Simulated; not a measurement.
# GeTi2, PBE: a self-consistent calculation at fixed positions

Program: an electronic-structure code (development build), plane waves with its own PAW datasets. The cell is a known structure type with other elements put in, then strained and with its atoms displaced. It was generated, and needn't be a real material.

## Input

Lengths are in Å, energies in eV and positions fractional. Keys for the starting density, mixing and convergence are left out.

```yaml
crystal:
  lattice:
    - [0.05993, 3.106415, 3.18554]
    - [3.160394, 0.026688, 3.218782]
    - [3.146808, 3.126071, 0.040273]
  atoms:
    - { symbol: Ge, position: [0.997234, 0.998467, 0.009848] }
    - { symbol: Ti, position: [0.257247, 0.252888, 0.241889] }
    - { symbol: Ti, position: [0.762667, 0.741539, 0.756692] }
kpoints:
  mp_grid: { grid: [5, 5, 5], shift: [0.5, 0.0, 0.0] }
magnetization:
  spin_polarized: false
scf:
  occupations: { method: fermi_dirac }
  lower_state_search: "off"
hamiltonian:
  pseudopotentials: { kind: paw }
  xc: pbe
basis:
  ecutwfc: 420
```

## Result

- Free energy: -9294.9798 eV per cell, -3098.3266 eV per atom (its zero depends on the PAW datasets)
- Energy extrapolated to zero smearing: -9294.9156 eV per cell
- Valence electrons: 38
- k-points at the start of the run: 63
- Spin: not polarised

Electrons near each atom are the smooth valence density's integral over a sphere (radii in Å: Ge 1.40, Ti 1.40). The spheres may overlap, only waves up to 11 Å⁻¹ are summed, and the values aren't ionic charges.

| Atom | Electrons |
|---|---|
| Ge 1 | 13.26 |
| Ti 2 | 10.68 |
| Ti 3 | 10.68 |

Long-wave Fourier components of the smooth valence density, as its integral over the cell times exp(-iG·r), in electrons:

| h k l | d, Å | Re | Im |
|---|---|---|---|
| 1 1 1 | 3.669 | 10.3 | -0.36 |
| 0 1 0 | 3.627 | 10.1 | 0.09 |
| 0 0 1 | 3.608 | 11.4 | -0.66 |
| 1 0 0 | 3.577 | 10.9 | 0.17 |
| 1 1 0 | 3.181 | -5.09 | 0.96 |
| 0 1 1 | 3.123 | -4.99 | -0.86 |
| 1 0 1 | 3.103 | -4.89 | 0.42 |
| 1 2 1 | 2.255 | 19.1 | -0.46 |
| 2 1 1 | 2.223 | 18.8 | -1.26 |
| 0 1 -1 | 2.219 | 18.8 | 0.70 |
| 1 1 2 | 2.217 | 18.7 | -1.15 |
| 1 0 -1 | 2.203 | 18.6 | -0.10 |
| 1 -1 0 | 2.185 | 18.5 | -0.79 |
| 2 2 1 | 1.927 | 7.05 | -0.05 |

This state isn't known to be the ground state.
